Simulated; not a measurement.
# Se4TiHf, HSE06: a self-consistent calculation at fixed positions

Program: an electronic-structure code (development build), plane waves with its own PAW datasets. The cell is a known structure type with other elements put in, then strained and with its atoms displaced. It was generated, and needn't be a real material.

## Input

Lengths are in Å, energies in eV and positions fractional. Keys for the starting density, mixing and convergence are left out.

```yaml
crystal:
  lattice:
    - [6.223896, -0.002156, 0.017493]
    - [-0.001297, 3.754899, -0.004829]
    - [0.01778, -0.008161, 6.333443]
  atoms:
    - { symbol: Se, position: [0.253414, 0.988685, 0.279089] }
    - { symbol: Se, position: [0.719892, 0.995849, 0.67731] }
    - { symbol: Ti, position: [0.001627, 0.021277, 0.011776] }
    - { symbol: Se, position: [0.216441, 0.5419, 0.859751] }
    - { symbol: Se, position: [0.70073, 0.473997, 0.188011] }
    - { symbol: Hf, position: [0.018852, 0.470233, 0.523043] }
kpoints:
  mp_grid: { grid: [2, 3, 2], shift: [0, 0, 0] }
magnetization:
  spin_polarized: false
scf:
  occupations: { method: fermi_dirac }
hamiltonian:
  pseudopotentials: { kind: paw }
  xc: hse06
basis:
  ecutwfc: 420
```

## Result

The hybrid ran on the mesh above. Its free energy and density were then corrected to a 3×5×3 mesh, by adding the change that a PBE run showed between the two meshes.

- Free energy: -40109.1879 eV per cell, -6684.8646 eV per atom (its zero depends on the PAW datasets)
- Valence electrons: 102
- k-points at the start of the run: 8
- Spin: not polarised

Electrons near each atom are the smooth valence density's integral over a sphere (radii in Å: Se 1.40, Ti 1.40, Hf 1.40). The spheres may overlap, only waves up to 11 Å⁻¹ are summed, and the values aren't ionic charges.

| Atom | Electrons |
|---|---|
| Se 1 | 15.15 |
| Se 2 | 14.98 |
| Ti 3 | 10.84 |
| Se 4 | 15.28 |
| Se 5 | 14.88 |
| Hf 6 | 23.74 |

Long-wave Fourier components of the smooth valence density, as its integral over the cell times exp(-iG·r), in electrons:

| h k l | d, Å | Re | Im |
|---|---|---|---|
| 0 0 1 | 6.333 | -6.89 | -0.91 |
| 1 0 0 | 6.224 | 28.8 | -3.26 |
| 1 0 1 | 4.452 | -12.8 | 1.80 |
| 1 0 -1 | 4.427 | -7.44 | -10.6 |
| 0 1 0 | 3.755 | -10.4 | -2.36 |
| 0 1 -1 | 3.233 | 9.74 | 5.49 |
| 0 1 1 | 3.226 | 3.55 | 0.98 |
| 1 -1 0 | 3.216 | -16.2 | 5.10 |
| 1 1 0 | 3.214 | -6.59 | -1.34 |
| 0 0 2 | 3.167 | -3.17 | -7.91 |
| 2 0 0 | 3.112 | -16.3 | -19.0 |
| 1 -1 1 | 2.873 | -16.3 | -13.4 |
| 1 1 1 | 2.867 | -10.1 | -8.82 |
| 1 1 -1 | 2.865 | 62.8 | 10.2 |

This state isn't known to be the ground state.
